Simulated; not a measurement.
# In2DyRu2, PBE: a self-consistent calculation at fixed positions

Program: an electronic-structure code (development build), plane waves with its own PAW datasets. The cell is disordered. It was generated, and needn't be a real material.

## Input

Lengths are in Å, energies in eV and positions fractional. Keys for the starting density, mixing and convergence are left out.

```yaml
crystal:
  lattice:
    - [5.170522, -1.452656, 0.602709]
    - [-0.46069, 4.644883, -1.069719]
    - [-0.021952, 0.129486, 4.803428]
  atoms:
    - { symbol: In, position: [0.494263, 0.535251, 0.563167] }
    - { symbol: In, position: [0.502176, 0.199798, 0.941111] }
    - { symbol: Dy, position: [0.094288, 0.814329, 0.500612] }
    - { symbol: Ru, position: [0.685682, 0.815567, 0.110604] }
    - { symbol: Ru, position: [0.057364, 0.341427, 0.955821] }
kpoints:
  mp_grid: { grid: [4, 4, 4], shift: [0.5, 0.5, 0.5] }
magnetization:
  spin_polarized: false
scf:
  occupations: { method: fermi_dirac }
  lower_state_search: "off"
hamiltonian:
  pseudopotentials: { kind: paw }
  xc: pbe
basis:
  ecutwfc: 420
```

## Result

- Free energy: -33552.8747 eV per cell, -6710.5749 eV per atom (its zero depends on the PAW datasets)
- Energy extrapolated to zero smearing: -33552.4318 eV per cell
- Valence electrons: 78
- k-points at the start of the run: 32
- Spin: not polarised

Electrons near each atom are the smooth valence density's integral over a sphere (radii in Å: In 1.40, Dy 1.40, Ru 1.40). The spheres may overlap, only waves up to 11 Å⁻¹ are summed, and the values aren't ionic charges.

| Atom | Electrons |
|---|---|
| In 1 | 11.68 |
| In 2 | 11.70 |
| Dy 3 | 17.91 |
| Ru 4 | 15.00 |
| Ru 5 | 14.90 |

Long-wave Fourier components of the smooth valence density, as its integral over the cell times exp(-iG·r), in electrons:

| h k l | d, Å | Re | Im |
|---|---|---|---|
| 1 0 0 | 5.002 | 0.04 | -1.91 |
| 0 0 1 | 4.710 | 6.37 | 2.92 |
| 0 1 0 | 4.367 | -2.12 | 8.19 |
| 1 -1 0 | 4.124 | 9.03 | -0.74 |
| 0 1 -1 | 3.519 | -8.88 | -16.7 |
| 1 0 1 | 3.478 | 2.46 | 11.4 |
| 1 -1 1 | 3.436 | 0.32 | 17.1 |
| 1 0 -1 | 3.382 | -12.5 | 12.6 |
| 0 1 1 | 2.958 | 11.6 | -26.3 |
| 1 -1 -1 | 2.851 | -6.95 | 20.3 |
| 1 1 0 | 2.817 | -1.37 | 6.64 |
| 2 -1 0 | 2.625 | -18.8 | 7.38 |
| 1 1 -1 | 2.526 | -28.8 | -8.98 |
| 2 0 0 | 2.501 | 17.1 | -21.0 |

This state isn't known to be the ground state.
